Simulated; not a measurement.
# BSiCo3Zr, r2SCAN: a self-consistent calculation at fixed positions

Program: an electronic-structure code (development build), plane waves with its own PAW datasets. The cell is a crystal's, with a point defect. It was generated, and needn't be a real material.

## Input

Lengths are in Å, energies in eV and positions fractional. Keys for the starting density, mixing and convergence are left out.

```yaml
crystal:
  lattice:
    - [2.559355, 4.392995, -0.024315]
    - [-2.549385, 4.387239, -0.014649]
    - [-0.006063, -0.014111, 3.187141]
  atoms:
    - { symbol: B, position: [0.3231, 0.350843, 0.98863] }
    - { symbol: Si, position: [0.713539, 0.618313, 0.006046] }
    - { symbol: Co, position: [0.495227, 0.485847, 0.515663] }
    - { symbol: Co, position: [0.511962, 0.030932, 0.472474] }
    - { symbol: Co, position: [0.987318, 0.519803, 0.508841] }
    - { symbol: Zr, position: [0.005627, 0.96055, 0.972398] }
kpoints:
  mp_grid: { grid: [4, 4, 6], shift: [0.5, 0.0, 0.0] }
magnetization:
  spin_polarized: false
scf:
  occupations: { method: fermi_dirac }
  lower_state_search: "off"
hamiltonian:
  pseudopotentials: { kind: paw }
  xc: r2scan
basis:
  ecutwfc: 500
```

## Result

- Free energy: -20386.8066 eV per cell, -3397.8011 eV per atom (its zero depends on the PAW datasets)
- Energy extrapolated to zero smearing: -20386.7507 eV per cell
- Valence electrons: 70
- k-points at the start of the run: 48
- Spin: not polarised

Electrons near each atom are the smooth valence density's integral over a sphere (radii in Å: B 1.15, Si 1.40, Co 1.39, Zr 1.40). The spheres may overlap, only waves up to 11 Å⁻¹ are summed, and the values aren't ionic charges.

| Atom | Electrons |
|---|---|
| B 1 | 2.88 |
| Si 2 | 4.75 |
| Co 3 | 17.48 |
| Co 4 | 17.20 |
| Co 5 | 17.76 |
| Zr 6 | 9.94 |

Long-wave Fourier components of the smooth valence density, as its integral over the cell times exp(-iG·r), in electrons:

| h k l | d, Å | Re | Im |
|---|---|---|---|
| 1 0 0 | 4.420 | -7.76 | 1.92 |
| 0 1 0 | 4.411 | -9.62 | -0.38 |
| 1 1 0 | 4.390 | -8.18 | 7.97 |
| 0 0 1 | 3.187 | -29.9 | 0.92 |
| 1 0 -1 | 2.595 | 15.3 | -4.24 |
| 1 1 -1 | 2.590 | 14.9 | -6.80 |
| 0 1 -1 | 2.585 | 15.8 | 5.57 |
| 0 1 1 | 2.582 | 14.8 | -0.44 |
| 1 0 1 | 2.576 | 15.7 | 0.38 |
| 1 1 1 | 2.568 | 15.0 | -0.33 |
| 1 -1 0 | 2.554 | -5.27 | -6.00 |
| 2 1 0 | 2.542 | -5.98 | -5.36 |
| 1 2 0 | 2.537 | -4.47 | 3.01 |
| 2 0 0 | 2.210 | 34.0 | 1.01 |

This state isn't known to be the ground state.
